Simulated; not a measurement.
# SeBi2O2, r2SCAN: a self-consistent calculation at fixed positions

Program: an electronic-structure code (development build), plane waves with its own PAW datasets. The cell is strained, with displaced atoms. It was generated, and needn't be a real material.

## Input

Lengths are in Å, energies in eV and positions fractional. Keys for the starting density, mixing and convergence are left out.

```yaml
crystal:
  lattice:
    - [0.09192, 3.985005, -0.117303]
    - [3.900606, 0.09192, 0.052925]
    - [1.913204, 2.222557, -6.57324]
  atoms:
    - { symbol: Se, position: [0.009119, 0.994584, 0.002415] }
    - { symbol: Bi, position: [0.365327, 0.339358, 0.287881] }
    - { symbol: Bi, position: [0.635613, 0.645114, 0.711603] }
    - { symbol: O, position: [0.501792, 0.994067, 0.001343] }
    - { symbol: O, position: [0.996181, 0.496517, 0.993981] }
kpoints:
  mp_grid: { grid: [5, 5, 3], shift: [0.5, 0.0, 0.5] }
magnetization:
  spin_polarized: false
scf:
  occupations: { method: methfessel_paxton, width: 0.0491 }
  lower_state_search: "off"
hamiltonian:
  pseudopotentials: { kind: paw }
  xc: r2scan
basis:
  ecutwfc: 500
```

## Result

- Free energy: -31431.1469 eV per cell, -6286.2294 eV per atom (its zero depends on the PAW datasets)
- Energy extrapolated to zero smearing: -31431.1468 eV per cell
- Valence electrons: 58
- k-points at the start of the run: 38
- Spin: not polarised

Electrons near each atom are the smooth valence density's integral over a sphere (radii in Å: Se 1.40, Bi 1.40, O 0.95). The spheres may overlap, only waves up to 11 Å⁻¹ are summed, and the values aren't ionic charges.

| Atom | Electrons |
|---|---|
| Se 1 | 15.51 |
| Bi 2 | 12.55 |
| Bi 3 | 12.54 |
| O 4 | 5.69 |
| O 5 | 5.71 |

Long-wave Fourier components of the smooth valence density, as the integral over the cell of the density times exp(-iG·r), in electrons:

| h k l | d, Å | Re | Im |
|---|---|---|---|
| 0 0 1 | 6.531 | 19.6 | -0.07 |
| 1 0 1 | 3.868 | 1.15 | -0.46 |
| 0 1 0 | 3.763 | 1.26 | -0.04 |
| 1 0 0 | 3.744 | -0.45 | -0.48 |
| 0 1 1 | 3.705 | -0.35 | -0.54 |
| 0 0 2 | 3.265 | 5.36 | -0.11 |
| 1 0 2 | 3.026 | 25.4 | -0.36 |
| 0 1 -1 | 2.945 | 24.8 | 1.47 |
| 0 1 2 | 2.864 | 23.5 | 0.40 |
| 1 0 -1 | 2.854 | 23.4 | -0.53 |
| 1 1 1 | 2.852 | 16.6 | -0.13 |
| 1 -1 0 | 2.719 | 15.6 | -1.45 |
| 1 1 2 | 2.634 | -1.35 | -1.21 |
| 1 1 0 | 2.594 | -1.30 | -0.65 |

This state isn't known to be the ground state.
